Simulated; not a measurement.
# VCl2, ωPBEh: a self-consistent calculation at fixed positions

Program: an electronic-structure code (development build), plane waves with its own PAW datasets. The cell matches entry 1528165 of the Crystallography Open Database, at 1.025 times its volume per atom.

## Input

Lengths are in Å, energies in eV and positions fractional. Keys for the starting density, mixing and convergence are left out.

```yaml
crystal:
  lattice:
    - [3.62954554, 0.0, 0.0]
    - [-1.81477277, 3.14327718, 0.0]
    - [0.0, 0.0, 5.87784736]
  atoms:
    - { symbol: V, position: [0.0, 0.0, 0.0], spin: 2.0 }
    - { symbol: Cl, position: [0.3333, 0.6667, 0.25] }
    - { symbol: Cl, position: [0.6667, 0.3333, 0.75] }
kpoints:
  mp_grid: { grid: [6, 6, 3], shift: [0, 0, 0] }
magnetization:
  spin_polarized: true
scf:
  occupations: { method: fermi_dirac }
hamiltonian:
  pseudopotentials: { kind: paw }
  xc: wpbeh
basis:
  ecutwfc: 420
```

## Result

- Free energy: -5078.8222 eV per cell, -1692.9407 eV per atom (its zero depends on the PAW datasets)
- Energy extrapolated to zero smearing: -5078.8222 eV per cell
- Valence electrons: 27
- k-points at the start of the run: 34
- Spin: collinear
- Total spin moment of the cell: about 3.0 μB

Electrons near each atom are the smooth valence density's integral over a sphere (radii in Å: V 1.40, Cl 1.28). The spheres may overlap, only waves up to 11 Å⁻¹ are summed, and the values aren't ionic charges. The spin moments are the program's own, from other spheres that don't overlap.

| Atom | Electrons | Spin moment, μB |
|---|---|---|
| V 1 | 11.80 | 2.57 |
| Cl 2 | 6.27 | 0.00 |
| Cl 3 | 6.27 | 0.00 |

Long-wave Fourier components of the smooth valence density, as its integral over the cell times exp(-iG·r), in electrons:

| h k l | d, Å | Re | Im |
|---|---|---|---|
| 0 0 1 | 5.878 | 11.2 | 0.00 |
| 1 -1 0 | 3.143 | 4.84 | 0.00 |
| 1 0 0 | 3.143 | 4.85 | 0.00 |
| 0 1 0 | 3.143 | 4.85 | 0.00 |
| 0 0 2 | 2.939 | 1.45 | 0.00 |
| 1 -1 1 | 2.772 | 13.2 | 0.00 |
| 1 -1 -1 | 2.772 | 2.47 | 0.00 |
| 1 0 1 | 2.772 | 2.47 | 0.00 |
| 1 0 -1 | 2.772 | 13.2 | 0.00 |
| 0 1 1 | 2.772 | 13.2 | 0.00 |
| 0 1 -1 | 2.772 | 2.47 | 0.00 |
| 1 -1 2 | 2.147 | 8.13 | 0.00 |
| 1 -1 -2 | 2.147 | 7.97 | 0.00 |
| 0 1 2 | 2.147 | 8.13 | 0.00 |

This state isn't known to be the ground state.
